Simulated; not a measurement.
# BCr2S4, r2SCAN: a self-consistent calculation at fixed positions

Program: an electronic-structure code (development build), plane waves with its own PAW datasets. The cell is a known structure type with other elements put in, at an estimated volume. It was generated, and needn't be a real material.

## Input

Lengths are in Å, energies in eV and positions fractional. Keys for the starting density, mixing and convergence are left out.

```yaml
crystal:
  lattice:
    - [0.0, 3.4207109, 0.0]
    - [5.94123535, 0.0, 0.0]
    - [-2.86852618, 1.71035595, -5.57021839]
  atoms:
    - { symbol: B, position: [0.5, 0.5, 0.0] }
    - { symbol: Cr, position: [0.242, 0.7673, 0.516], spin: 3.0 }
    - { symbol: Cr, position: [0.758, 0.2327, 0.484], spin: -3.0 }
    - { symbol: S, position: [0.87, 0.478, 0.26] }
    - { symbol: S, position: [0.13, 0.522, 0.74] }
    - { symbol: S, position: [0.381, 0.942, 0.238] }
    - { symbol: S, position: [0.619, 0.058, 0.762] }
kpoints:
  mp_grid: { grid: [6, 4, 3], shift: [0.0, 0.0, 0.5] }
magnetization:
  spin_polarized: true
scf:
  occupations: { method: methfessel_paxton, width: 0.0847 }
hamiltonian:
  pseudopotentials: { kind: paw }
  xc: r2scan
basis:
  ecutwfc: 500
```

## Result

- Free energy: -10547.4423 eV per cell, -1506.7775 eV per atom (its zero depends on the PAW datasets)
- Energy extrapolated to zero smearing: -10547.4421 eV per cell
- Valence electrons: 55
- k-points at the start of the run: 38
- Spin: collinear
- Total spin moment of the cell: about 0.0 μB

Electrons near each atom are the smooth valence density's integral over a sphere (radii in Å: B 1.15, Cr 1.40, S 1.32). The spheres may overlap, only waves up to 11 Å⁻¹ are summed, and the values aren't ionic charges. The spin moments are the program's own, from other spheres that don't overlap.

| Atom | Electrons | Spin moment, μB |
|---|---|---|
| B 1 | 2.19 | 0.00 |
| Cr 2 | 13.37 | 2.76 |
| Cr 3 | 13.37 | -2.76 |
| S 4 | 5.42 | -0.02 |
| S 5 | 5.42 | 0.02 |
| S 6 | 5.41 | 0.01 |
| S 7 | 5.41 | -0.01 |

Long-wave Fourier components of the smooth valence density, as its integral over the cell times exp(-iG·r), in electrons:

| h k l | d, Å | Re | Im |
|---|---|---|---|
| 0 0 1 | 5.570 | -21.8 | 0.00 |
| 0 1 0 | 5.282 | 0.03 | 0.00 |
| 0 1 -1 | 5.202 | -3.12 | 0.00 |
| 1 0 0 | 3.270 | -0.63 | 0.00 |
| 1 0 1 | 3.270 | -0.63 | 0.00 |
| 0 1 1 | 3.175 | -3.26 | 0.00 |
| 0 1 -2 | 3.123 | -3.01 | 0.00 |
| 0 2 -1 | 2.970 | 14.7 | 0.00 |
| 1 1 0 | 2.964 | 14.4 | 0.00 |
| 1 -1 1 | 2.964 | 14.4 | 0.00 |
| 0 0 2 | 2.785 | 9.39 | 0.00 |
| 0 2 0 | 2.641 | -8.79 | 0.00 |
| 1 1 1 | 2.627 | -22.7 | 0.00 |
| 1 -1 0 | 2.627 | -22.7 | 0.00 |

This state isn't known to be the ground state.
